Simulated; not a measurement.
# Pb2Se3Ge, a composed functional: a self-consistent calculation at fixed positions

Program: an electronic-structure code (development build), plane waves with its own PAW datasets. The cell is a crystal's, with a point defect. It was generated, and needn't be a real material.

## Input

Lengths are in Å, energies in eV and positions fractional. Keys for the starting density, mixing and convergence are left out.

```yaml
crystal:
  lattice:
    - [0.006012, 5.738446, 0.066124]
    - [5.60995, 0.006012, 0.01876]
    - [2.789216, 2.806088, -5.710364]
  atoms:
    - { symbol: Pb, position: [0.489137, 0.514767, 0.996362] }
    - { symbol: Pb, position: [0.19898, 0.735669, 0.549599] }
    - { symbol: Se, position: [0.875729, 0.309505, 0.784527] }
    - { symbol: Se, position: [0.382669, 0.932968, 0.769383] }
    - { symbol: Se, position: [0.05148, 0.105784, 0.249698] }
    - { symbol: Ge, position: [0.744935, 0.22181, 0.527453] }
kpoints:
  mp_grid: { grid: [4, 4, 3], shift: [0.0, 0.0, 0.0] }
magnetization:
  spin_polarized: false
scf:
  occupations: { method: tetrahedron }
  lower_state_search: "off"
hamiltonian:
  pseudopotentials: { kind: paw }
  xc: { exchange: r2scan, correlation: pbesol }
total_charge: 1
basis:
  ecutwfc: 500
```

## Result

- Free energy: -44637.3711 eV per cell, -7439.5618 eV per atom (its zero depends on the PAW datasets)
- Valence electrons: 89
- k-points at the start of the run: 26
- Spin: not polarised

Electrons near each atom are the smooth valence density's integral over a sphere (radii in Å: Pb 1.40, Se 1.40, Ge 1.40). The spheres may overlap, only waves up to 11 Å⁻¹ are summed, and the values aren't ionic charges.

| Atom | Electrons |
|---|---|
| Pb 1 | 12.00 |
| Pb 2 | 12.00 |
| Se 3 | 15.12 |
| Se 4 | 15.28 |
| Se 5 | 15.01 |
| Ge 6 | 13.02 |

Long-wave Fourier components of the smooth valence density, as its integral over the cell times exp(-iG·r), in electrons:

| h k l | d, Å | Re | Im |
|---|---|---|---|
| 0 0 1 | 5.752 | -6.77 | 19.4 |
| 1 0 0 | 5.182 | 4.82 | -3.01 |
| 1 0 1 | 5.088 | -16.2 | -14.6 |
| 0 1 0 | 5.055 | 8.77 | -15.6 |
| 0 1 1 | 5.029 | -14.1 | -3.21 |
| 1 1 1 | 4.015 | 1.98 | -12.4 |
| 1 -1 0 | 4.007 | -22.4 | 6.37 |
| 1 1 0 | 3.325 | 32.0 | -26.0 |
| 1 -1 -1 | 3.305 | 18.8 | 38.5 |
| 1 -1 1 | 3.270 | 24.8 | -33.8 |
| 1 1 2 | 3.261 | 27.0 | 27.3 |
| 1 0 -1 | 3.222 | -6.15 | 8.48 |
| 0 1 -1 | 3.175 | -6.42 | 3.85 |
| 0 1 2 | 3.156 | -17.3 | 10.3 |

This state isn't known to be the ground state.
